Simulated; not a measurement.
# O9B6, PBE: a self-consistent calculation at fixed positions

Program: an electronic-structure code (development build), plane waves with its own PAW datasets. The cell is disordered. It was generated, and needn't be a real material.

## Input

Lengths are in Å, energies in eV and positions fractional. Keys for the starting density, mixing and convergence are left out.

```yaml
crystal:
  lattice:
    - [6.000174, -0.755247, -0.227955]
    - [0.787913, 5.545646, -0.106019]
    - [-1.221055, -0.246357, 4.585556]
  atoms:
    - { symbol: O, position: [0.882339, 0.321135, 0.809989] }
    - { symbol: O, position: [0.167712, 0.013134, 0.777379] }
    - { symbol: O, position: [0.299593, 0.046594, 0.379085] }
    - { symbol: O, position: [0.467506, 0.2586, 0.084737] }
    - { symbol: O, position: [0.195029, 0.490717, 0.822182] }
    - { symbol: O, position: [0.751882, 0.64704, 0.93929] }
    - { symbol: B, position: [0.563799, 0.974411, 0.785911] }
    - { symbol: B, position: [0.948092, 0.993511, 0.07733] }
    - { symbol: B, position: [0.856613, 0.428527, 0.318538] }
    - { symbol: O, position: [0.168537, 0.348089, 0.189364] }
    - { symbol: O, position: [0.393996, 0.811084, 0.070535] }
    - { symbol: O, position: [0.455709, 0.336922, 0.665437] }
    - { symbol: B, position: [0.721328, 0.06058, 0.408459] }
    - { symbol: B, position: [0.172942, 0.700131, 0.449848] }
    - { symbol: B, position: [0.562048, 0.630449, 0.461767] }
kpoints:
  mp_grid: { grid: [3, 3, 4], shift: [0.5, 0.0, 0.5] }
magnetization:
  spin_polarized: false
scf:
  occupations: { method: gaussian, width: 0.0667 }
  lower_state_search: "off"
hamiltonian:
  pseudopotentials: { kind: paw }
  xc: pbe
basis:
  ecutwfc: 420
```

## Result

- Free energy: -5989.9973 eV per cell, -399.3332 eV per atom (its zero depends on the PAW datasets)
- Energy extrapolated to zero smearing: -5989.9844 eV per cell
- Valence electrons: 72
- k-points at the start of the run: 18
- Spin: not polarised

Electrons near each atom are the smooth valence density's integral over a sphere (radii in Å: O 0.95, B 1.15). The spheres may overlap, only waves up to 11 Å⁻¹ are summed, and the values aren't ionic charges.

| Atom | Electrons |
|---|---|
| O 1 | 5.22 |
| O 2 | 5.25 |
| O 3 | 5.25 |
| O 4 | 5.24 |
| O 5 | 5.17 |
| O 6 | 5.28 |
| B 7 | 1.99 |
| B 8 | 1.93 |
| B 9 | 1.96 |
| O 10 | 5.24 |
| O 11 | 5.23 |
| O 12 | 5.22 |
| B 13 | 1.98 |
| B 14 | 1.94 |
| B 15 | 1.98 |

Long-wave Fourier components of the smooth valence density, as its integral over the cell times exp(-iG·r), in electrons:

| h k l | d, Å | Re | Im |
|---|---|---|---|
| 1 0 0 | 5.801 | -5.24 | -12.2 |
| 0 1 0 | 5.570 | -2.43 | -9.93 |
| 0 0 1 | 4.530 | 10.6 | 4.96 |
| 1 0 -1 | 4.196 | 3.90 | -1.94 |
| 1 -1 0 | 4.046 | 1.14 | -4.21 |
| 1 1 0 | 3.990 | -6.51 | -5.64 |
| 0 1 -1 | 3.711 | -5.17 | 6.03 |
| 1 1 -1 | 3.502 | -3.29 | -7.03 |
| 0 1 1 | 3.346 | -2.71 | -2.49 |
| 1 -1 -1 | 3.219 | -0.83 | 2.35 |
| 1 0 1 | 3.160 | -2.43 | 4.87 |
| 2 0 0 | 2.900 | -6.03 | 3.68 |
| 1 -1 1 | 2.850 | 0.94 | 4.04 |
| 2 0 -1 | 2.837 | -2.31 | 2.57 |

This state isn't known to be the ground state.
